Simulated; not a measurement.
# Bi2Gd2Cs2Se6, PBE: a self-consistent calculation at fixed positions

Program: an electronic-structure code (development build), plane waves with its own PAW datasets. The cell is a known structure type with other elements put in, then strained and with its atoms displaced. It was generated, and needn't be a real material.

## Input

Lengths are in Å, energies in eV and positions fractional. Keys for the starting density, mixing and convergence are left out.

```yaml
crystal:
  lattice:
    - [4.332853, -0.035905, -0.022348]
    - [2.231166, -7.854194, -0.047195]
    - [0.057847, -0.051712, -11.25988]
  atoms:
    - { symbol: Bi, position: [0.46497, 0.072898, 0.749437] }
    - { symbol: Bi, position: [0.52132, 0.914199, 0.244504] }
    - { symbol: Gd, position: [0.008125, 0.987131, 0.998413] }
    - { symbol: Gd, position: [0.003409, 0.991898, 0.494438] }
    - { symbol: Cs, position: [0.729036, 0.522771, 0.745121] }
    - { symbol: Cs, position: [0.243574, 0.488059, 0.249946] }
    - { symbol: Se, position: [0.35869, 0.257368, 0.947423] }
    - { symbol: Se, position: [0.647719, 0.739544, 0.450754] }
    - { symbol: Se, position: [0.652002, 0.749794, 0.057151] }
    - { symbol: Se, position: [0.396955, 0.237108, 0.546558] }
    - { symbol: Se, position: [0.068417, 0.884622, 0.751415] }
    - { symbol: Se, position: [0.953867, 0.13232, 0.248966] }
kpoints:
  mp_grid: { grid: [4, 3, 2], shift: [0.5, 0.0, 0.0] }
magnetization:
  spin_polarized: false
scf:
  occupations: { method: fermi_dirac }
  lower_state_search: "off"
hamiltonian:
  pseudopotentials: { kind: paw }
  xc: pbe
basis:
  ecutwfc: 420
```

## Result

- Free energy: -87610.5475 eV per cell, -7300.8790 eV per atom (its zero depends on the PAW datasets)
- Energy extrapolated to zero smearing: -87609.6525 eV per cell
- Valence electrons: 180
- k-points at the start of the run: 12
- Spin: not polarised

Electrons near each atom are the smooth valence density's integral over a sphere (radii in Å: Bi 1.40, Gd 1.40, Cs 1.40, Se 1.40). The spheres may overlap, only waves up to 11 Å⁻¹ are summed, and the values aren't ionic charges.

| Atom | Electrons |
|---|---|
| Bi 1 | 13.00 |
| Bi 2 | 13.00 |
| Gd 3 | 15.86 |
| Gd 4 | 15.85 |
| Cs 5 | 6.70 |
| Cs 6 | 6.70 |
| Se 7 | 15.03 |
| Se 8 | 15.07 |
| Se 9 | 15.18 |
| Se 10 | 15.08 |
| Se 11 | 15.23 |
| Se 12 | 15.13 |

Long-wave Fourier components of the smooth valence density, as its integral over the cell times exp(-iG·r), in electrons:

| h k l | d, Å | Re | Im |
|---|---|---|---|
| 0 0 1 | 11.259 | -0.01 | -1.12 |
| 0 1 0 | 7.835 | 62.0 | 2.44 |
| 0 1 1 | 6.459 | 8.51 | 2.23 |
| 0 1 -1 | 6.404 | -8.88 | -1.09 |
| 0 0 2 | 5.630 | 10.4 | -0.09 |
| 0 1 2 | 4.592 | 1.45 | 0.40 |
| 0 1 -2 | 4.552 | -2.45 | 1.55 |
| 1 1 0 | 4.193 | -9.30 | -1.42 |
| 1 0 0 | 4.158 | -4.23 | -0.44 |
| 1 1 1 | 3.946 | -19.3 | 1.88 |
| 0 2 0 | 3.918 | -5.05 | 1.03 |
| 1 1 -1 | 3.914 | 16.4 | -2.03 |
| 1 0 1 | 3.910 | 17.8 | -4.68 |
| 1 0 -1 | 3.891 | -13.0 | -0.24 |

This state isn't known to be the ground state.
